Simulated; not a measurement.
# V2P2, r2SCAN: a self-consistent calculation at fixed positions

Program: an electronic-structure code (development build), plane waves with its own PAW datasets. The cell is a known structure type with other elements put in, at an estimated volume. It was generated, and needn't be a real material.

## Input

Lengths are in Å, energies in eV and positions fractional. Keys for the starting density, mixing and convergence are left out.

```yaml
crystal:
  lattice:
    - [2.50964371, 2.50964371, 0.0]
    - [-2.50964371, 2.50964371, 0.0]
    - [0.0, 0.0, 5.01928742]
  atoms:
    - { symbol: V, position: [0.0, 0.0, 0.0], spin: 2.0 }
    - { symbol: V, position: [0.5, 0.5, 0.5], spin: 2.0 }
    - { symbol: P, position: [0.0, 0.0, 0.5] }
    - { symbol: P, position: [0.5, 0.5, 0.0] }
kpoints:
  mp_grid: { grid: [5, 5, 4], shift: [0.5, 0.5, 0.0] }
magnetization:
  spin_polarized: true
scf:
  occupations: { method: fermi_dirac }
hamiltonian:
  pseudopotentials: { kind: paw }
  xc: r2scan
basis:
  ecutwfc: 500
```

## Result

- Free energy: -7354.8210 eV per cell, -1838.7052 eV per atom (its zero depends on the PAW datasets)
- Energy extrapolated to zero smearing: -7354.7584 eV per cell
- Valence electrons: 36
- k-points at the start of the run: 18
- Spin: collinear
- Total spin moment of the cell: about 3.9 μB

Electrons near each atom are the smooth valence density's integral over a sphere (radii in Å: V 1.40, P 1.39). The spheres may overlap, only waves up to 11 Å⁻¹ are summed, and the values aren't ionic charges. The spin moments are the program's own, from other spheres that don't overlap.

| Atom | Electrons | Spin moment, μB |
|---|---|---|
| V 1 | 12.15 | 1.83 |
| V 2 | 12.15 | 1.83 |
| P 3 | 4.78 | -0.16 |
| P 4 | 4.78 | -0.16 |

Long-wave Fourier components of the smooth valence density, as the integral over the cell of the density times exp(-iG·r), in electrons:

| h k l | d, Å | Re | Im |
|---|---|---|---|
| 0 1 1 | 2.898 | 12.9 | 0.00 |
| 0 1 -1 | 2.898 | 12.9 | 0.00 |
| 1 0 1 | 2.898 | 12.9 | 0.00 |
| 1 0 -1 | 2.898 | 12.9 | 0.00 |
| 0 0 2 | 2.510 | 16.6 | 0.00 |
| 1 1 0 | 2.510 | 16.6 | 0.00 |
| 1 -1 0 | 2.510 | 16.6 | 0.00 |
| 0 2 0 | 1.775 | 9.90 | 0.00 |
| 1 1 2 | 1.775 | 9.90 | 0.00 |
| 1 1 -2 | 1.775 | 9.90 | 0.00 |
| 1 -1 2 | 1.775 | 9.90 | 0.00 |
| 1 -1 -2 | 1.775 | 9.90 | 0.00 |
| 2 0 0 | 1.775 | 9.90 | 0.00 |
| 0 1 3 | 1.513 | 8.14 | 0.00 |

This state isn't known to be the ground state.
